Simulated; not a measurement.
# Cu2Yb2As4, r2SCAN: a self-consistent calculation at fixed positions

Program: an electronic-structure code (development build), plane waves with its own PAW datasets. The cell matches entry 1536173 of the Crystallography Open Database, at 0.986 times its volume per atom.

## Input

Lengths are in Å, energies in eV and positions fractional. Keys for the starting density, mixing and convergence are left out.

```yaml
crystal:
  lattice:
    - [3.82408594, 0.0, 0.0]
    - [0.0, 3.82408594, 0.0]
    - [0.0, 0.0, 9.69757141]
  atoms:
    - { symbol: Cu, position: [0.75, 0.25, 0.5], spin: 1.0 }
    - { symbol: Cu, position: [0.25, 0.75, 0.5], spin: -1.0 }
    - { symbol: Yb, position: [0.25, 0.25, 0.23624], spin: 1.0 }
    - { symbol: Yb, position: [0.75, 0.75, 0.76376], spin: -1.0 }
    - { symbol: As, position: [0.75, 0.25, 0.0] }
    - { symbol: As, position: [0.25, 0.75, 0.0] }
    - { symbol: As, position: [0.75, 0.75, 0.33484] }
    - { symbol: As, position: [0.25, 0.25, 0.66516] }
kpoints:
  mp_grid: { grid: [5, 5, 2], shift: [0.0, 0.0, 0.5] }
magnetization:
  spin_polarized: true
scf:
  occupations: { method: methfessel_paxton, width: 0.0821 }
hamiltonian:
  pseudopotentials: { kind: paw }
  xc: r2scan
basis:
  ecutwfc: 500
```

## Result

- Free energy: -60338.6083 eV per cell, -7542.3260 eV per atom (its zero depends on the PAW datasets)
- Energy extrapolated to zero smearing: -60338.6090 eV per cell
- Valence electrons: 146
- k-points at the start of the run: 9
- Spin: collinear
- Total spin moment of the cell: about 0.6 μB

Electrons near each atom are the smooth valence density's integral over a sphere (radii in Å: Cu 1.40, Yb 1.40, As 1.40). The spheres may overlap, only waves up to 11 Å⁻¹ are summed, and the values aren't ionic charges. The spin moments are the program's own, from other spheres that don't overlap.

| Atom | Electrons | Spin moment, μB |
|---|---|---|
| Cu 1 | 18.78 | 0.02 |
| Cu 2 | 18.78 | 0.02 |
| Yb 3 | 22.15 | 0.22 |
| Yb 4 | 22.15 | 0.22 |
| As 5 | 14.14 | 0.00 |
| As 6 | 14.14 | 0.00 |
| As 7 | 14.37 | 0.02 |
| As 8 | 14.37 | 0.02 |

Long-wave Fourier components of the smooth valence density, as its integral over the cell times exp(-iG·r), in electrons:

| h k l | d, Å | Re | Im |
|---|---|---|---|
| 0 0 1 | 9.698 | -18.9 | 0.00 |
| 0 0 2 | 4.849 | 6.98 | 0.00 |
| 0 1 1 | 3.558 | -16.5 | 0.00 |
| 0 1 -1 | 3.558 | 16.5 | 0.00 |
| 1 0 1 | 3.558 | -16.5 | 0.00 |
| 1 0 -1 | 3.558 | 16.5 | 0.00 |
| 0 0 3 | 3.232 | 3.14 | 0.00 |
| 0 1 2 | 3.003 | -23.3 | 0.00 |
| 0 1 -2 | 3.003 | 23.3 | 0.00 |
| 1 0 2 | 3.003 | -23.3 | 0.00 |
| 1 0 -2 | 3.003 | 23.3 | 0.00 |
| 1 1 0 | 2.704 | -2.91 | 0.00 |
| 1 -1 0 | 2.704 | 2.91 | 0.00 |
| 1 1 1 | 2.605 | -2.30 | 0.00 |

This state isn't known to be the ground state.
